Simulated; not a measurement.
# Sn2S2Ni3Zn2W2O12Sr4, r2SCAN: a self-consistent calculation at fixed positions

Program: an electronic-structure code (development build), plane waves with its own PAW datasets. The cell is a stack of two films. It was generated, and needn't be a real material.

## Input

Lengths are in Å, energies in eV and positions fractional. Keys for the starting density, mixing and convergence are left out.

```yaml
crystal:
  lattice:
    - [5.611052, 0.163827, 0.133475]
    - [2.634826, -4.75364, 0.080833]
    - [0.348692, -0.044408, 14.913246]
  atoms:
    - { symbol: Sn, position: [0.685944, 0.08085, 0.181842] }
    - { symbol: S, position: [0.315668, 0.685171, 0.095543] }
    - { symbol: S, position: [0.067347, 0.456178, 0.267845] }
    - { symbol: Sn, position: [0.009803, 0.415967, 0.03422] }
    - { symbol: Ni, position: [0.195567, 0.080242, 0.179669] }
    - { symbol: Ni, position: [0.53055, 0.920012, 0.029974] }
    - { symbol: Ni, position: [0.702826, 0.567047, 0.180253] }
    - { symbol: Zn, position: [0.829009, 0.9746, 0.442902] }
    - { symbol: Zn, position: [0.163595, 0.305429, 0.774208] }
    - { symbol: W, position: [0.486931, 0.64276, 0.61087] }
    - { symbol: W, position: [0.842408, 0.952112, 0.941247] }
    - { symbol: O, position: [0.676167, 0.82753, 0.522313] }
    - { symbol: O, position: [0.024422, 0.134879, 0.847324] }
    - { symbol: O, position: [0.535051, 0.126392, 0.369443] }
    - { symbol: O, position: [0.870514, 0.441016, 0.698974] }
    - { symbol: O, position: [0.981746, 0.106833, 0.370188] }
    - { symbol: O, position: [0.3125, 0.449582, 0.706612] }
    - { symbol: O, position: [0.135984, 0.813963, 0.51759] }
    - { symbol: O, position: [0.460275, 0.152893, 0.849275] }
    - { symbol: O, position: [0.976519, 0.659948, 0.367789] }
    - { symbol: O, position: [0.325569, 0.010004, 0.702179] }
    - { symbol: O, position: [0.704123, 0.249218, 0.518584] }
    - { symbol: O, position: [0.000669, 0.592436, 0.850976] }
    - { symbol: Sr, position: [0.492768, 0.632092, 0.362321] }
    - { symbol: Sr, position: [0.831284, 0.965868, 0.6878] }
    - { symbol: Sr, position: [0.171949, 0.288551, 0.527115] }
    - { symbol: Sr, position: [0.500827, 0.632584, 0.854732] }
kpoints:
  mp_grid: { grid: [4, 4, 2], shift: [0.0, 0.0, 0.0] }
magnetization:
  spin_polarized: false
scf:
  occupations: { method: fermi_dirac, width: 0.0233 }
  lower_state_search: "off"
hamiltonian:
  pseudopotentials: { kind: paw }
  xc: r2scan
basis:
  ecutwfc: 500
```

## Result

- Free energy: -79908.8970 eV per cell, -2959.5888 eV per atom (its zero depends on the PAW datasets)
- Energy extrapolated to zero smearing: -79908.8875 eV per cell
- Valence electrons: 258
- k-points at the start of the run: 20
- Spin: not polarised

Electrons near each atom are the smooth valence density's integral over a sphere (radii in Å: Sn 1.40, S 1.32, Ni 1.38, Zn 1.40, W 1.40, O 0.95, Sr 1.40). The spheres may overlap, only waves up to 11 Å⁻¹ are summed, and the values aren't ionic charges.

| Atom | Electrons |
|---|---|
| Sn 1 | 12.07 |
| S 2 | 5.34 |
| S 3 | 5.46 |
| Sn 4 | 12.15 |
| Ni 5 | 17.60 |
| Ni 6 | 17.91 |
| Ni 7 | 17.70 |
| Zn 8 | 13.94 |
| Zn 9 | 14.21 |
| W 10 | 11.83 |
| W 11 | 12.13 |
| O 12 | 5.67 |
| O 13 | 5.66 |
| O 14 | 5.56 |
| O 15 | 5.63 |
| O 16 | 5.61 |
| O 17 | 5.74 |
| O 18 | 5.62 |
| O 19 | 5.57 |
| O 20 | 5.67 |
| O 21 | 5.66 |
| O 22 | 5.68 |
| O 23 | 5.65 |
| Sr 24 | 7.98 |
| Sr 25 | 7.98 |
| Sr 26 | 7.97 |
| Sr 27 | 8.00 |

Long-wave Fourier components of the smooth valence density, as its integral over the cell times exp(-iG·r), in electrons:

| h k l | d, Å | Re | Im |
|---|---|---|---|
| 0 0 1 | 14.900 | 10.5 | -7.29 |
| 0 0 2 | 7.450 | -2.69 | -16.5 |
| 1 0 0 | 4.984 | 1.70 | 15.5 |
| 0 0 3 | 4.967 | -23.8 | -14.1 |
| 0 1 0 | 4.828 | 20.8 | -1.26 |
| 1 0 1 | 4.782 | 15.8 | 2.23 |
| 1 1 0 | 4.712 | -27.1 | -18.0 |
| 1 0 -1 | 4.674 | -21.4 | -3.82 |
| 0 1 1 | 4.604 | 9.80 | -13.0 |
| 0 1 -1 | 4.582 | 0.58 | 9.39 |
| 1 1 1 | 4.551 | -41.9 | -20.1 |
| 1 1 -1 | 4.437 | -16.7 | -15.7 |
| 1 0 2 | 4.218 | -7.81 | 36.5 |
| 1 0 -2 | 4.072 | -0.59 | -0.43 |

This state isn't known to be the ground state.
